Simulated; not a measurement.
# La2Rb2O4, BLYP: a self-consistent calculation at fixed positions

Program: an electronic-structure code (development build), plane waves with its own PAW datasets. The cell is strained, with displaced atoms. It was generated, and needn't be a real material.

## Input

Lengths are in Å, energies in eV and positions fractional. Keys for the starting density, mixing and convergence are left out.

```yaml
crystal:
  lattice:
    - [5.702712, 3.294242, -0.00284]
    - [-1.901775, 3.295751, 0.00255]
    - [-0.004284, -2.194481, 6.654804]
  atoms:
    - { symbol: La, position: [0.24993, 0.753958, 0.502049] }
    - { symbol: La, position: [0.774944, 0.257918, 0.533534] }
    - { symbol: Rb, position: [0.998839, 0.967301, 0.014346] }
    - { symbol: Rb, position: [0.494989, 0.491778, 0.997808] }
    - { symbol: O, position: [0.1328, 0.333946, 0.672199] }
    - { symbol: O, position: [0.589888, 0.822162, 0.658986] }
    - { symbol: O, position: [0.380551, 0.158721, 0.307141] }
    - { symbol: O, position: [0.900222, 0.710361, 0.357443] }
kpoints:
  mp_grid: { grid: [3, 5, 3], shift: [0.5, 0.5, 0.0] }
magnetization:
  spin_polarized: false
scf:
  occupations: { method: fermi_dirac }
  lower_state_search: "off"
hamiltonian:
  pseudopotentials: { kind: paw }
  xc: blyp
basis:
  ecutwfc: 420
```

## Result

- Free energy: -21385.8767 eV per cell, -2673.2346 eV per atom (its zero depends on the PAW datasets)
- Energy extrapolated to zero smearing: -21385.8767 eV per cell
- Valence electrons: 64
- k-points at the start of the run: 23
- Spin: not polarised

Electrons near each atom are the smooth valence density's integral over a sphere (radii in Å: La 1.40, Rb 1.40, O 0.95). The spheres may overlap, only waves up to 11 Å⁻¹ are summed, and the values aren't ionic charges.

| Atom | Electrons |
|---|---|
| La 1 | 8.35 |
| La 2 | 8.27 |
| Rb 3 | 7.48 |
| Rb 4 | 7.48 |
| O 5 | 5.66 |
| O 6 | 5.65 |
| O 7 | 5.58 |
| O 8 | 5.66 |

Long-wave Fourier components of the smooth valence density, as the integral over the cell of the density times exp(-iG·r), in electrons:

| h k l | d, Å | Re | Im |
|---|---|---|---|
| 0 0 1 | 6.656 | -14.1 | 1.31 |
| 1 0 0 | 6.497 | 0.66 | -2.14 |
| 1 0 -1 | 5.083 | -0.49 | 0.49 |
| 1 0 1 | 4.310 | -2.78 | -1.02 |
| 0 1 0 | 3.660 | 0.97 | 1.69 |
| 0 1 -1 | 3.657 | -1.21 | 1.23 |
| 0 0 2 | 3.328 | 8.79 | -3.33 |
| 1 1 -1 | 3.251 | 1.66 | 1.57 |
| 1 -1 0 | 3.251 | 4.62 | -0.47 |
| 2 0 0 | 3.249 | 3.67 | 1.99 |
| 1 0 -2 | 3.180 | 1.72 | 0.92 |
| 1 1 0 | 3.130 | 0.36 | 1.03 |
| 2 0 -1 | 3.128 | -0.20 | 0.51 |
| 1 -1 1 | 3.127 | -1.01 | -3.30 |

This state isn't known to be the ground state.
